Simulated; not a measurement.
# Co4Se4, PBE: a self-consistent calculation at fixed positions

Program: an electronic-structure code (development build), plane waves with its own PAW datasets. The cell is strained, with displaced atoms. It was generated, and needn't be a real material.

## Input

Lengths are in Å, energies in eV and positions fractional. Keys for the starting density, mixing and convergence are left out.

```yaml
crystal:
  lattice:
    - [5.425061, 3.124707, -0.009104]
    - [-1.808078, 3.12423, -0.006915]
    - [-0.001599, -0.012584, 5.28165]
  atoms:
    - { symbol: Co, position: [0.996085, 0.971295, 0.998823] }
    - { symbol: Co, position: [0.496301, 0.499101, 0.995494] }
    - { symbol: Co, position: [0.996125, 0.994684, 0.478281] }
    - { symbol: Co, position: [0.467484, 0.49272, 0.462645] }
    - { symbol: Se, position: [0.17687, 0.487406, 0.258823] }
    - { symbol: Se, position: [0.684992, 0.973204, 0.238517] }
    - { symbol: Se, position: [0.331488, 0.032181, 0.749519] }
    - { symbol: Se, position: [0.83987, 0.437666, 0.789159] }
kpoints:
  mp_grid: { grid: [3, 5, 4], shift: [0.0, 0.5, 0.0] }
magnetization:
  spin_polarized: false
scf:
  occupations: { method: fermi_dirac }
  lower_state_search: "off"
hamiltonian:
  pseudopotentials: { kind: paw }
  xc: pbe
basis:
  ecutwfc: 420
```

## Result

- Free energy: -42381.2186 eV per cell, -5297.6523 eV per atom (its zero depends on the PAW datasets)
- Energy extrapolated to zero smearing: -42381.0733 eV per cell
- Valence electrons: 132
- k-points at the start of the run: 31
- Spin: not polarised

Electrons near each atom are the smooth valence density's integral over a sphere (radii in Å: Co 1.39, Se 1.40). The spheres may overlap, only waves up to 11 Å⁻¹ are summed, and the values aren't ionic charges.

| Atom | Electrons |
|---|---|
| Co 1 | 17.12 |
| Co 2 | 16.93 |
| Co 3 | 16.87 |
| Co 4 | 17.01 |
| Se 5 | 15.44 |
| Se 6 | 15.26 |
| Se 7 | 15.20 |
| Se 8 | 15.23 |

Long-wave Fourier components of the smooth valence density, as the integral over the cell of the density times exp(-iG·r), in electrons:

| h k l | d, Å | Re | Im |
|---|---|---|---|
| 1 0 0 | 6.261 | 1.64 | -2.86 |
| 0 0 1 | 5.282 | 4.13 | -5.44 |
| 1 0 -1 | 4.043 | 0.16 | 5.81 |
| 1 0 1 | 4.031 | 0.75 | 7.41 |
| 0 1 0 | 3.610 | 0.32 | -3.75 |
| 2 0 0 | 3.130 | 25.5 | 9.69 |
| 1 -1 0 | 3.130 | 31.9 | 4.32 |
| 1 1 0 | 3.124 | 29.8 | 6.46 |
| 0 1 -1 | 2.986 | -8.56 | -0.47 |
| 0 1 1 | 2.975 | 5.49 | 3.49 |
| 2 0 -1 | 2.696 | 31.8 | -1.75 |
| 1 -1 1 | 2.695 | 33.2 | -13.5 |
| 1 1 -1 | 2.695 | -35.0 | -1.49 |
| 1 -1 -1 | 2.690 | -36.2 | 4.32 |

This state isn't known to be the ground state. Spin polarisation was switched off, and a magnetic state may lie much lower.
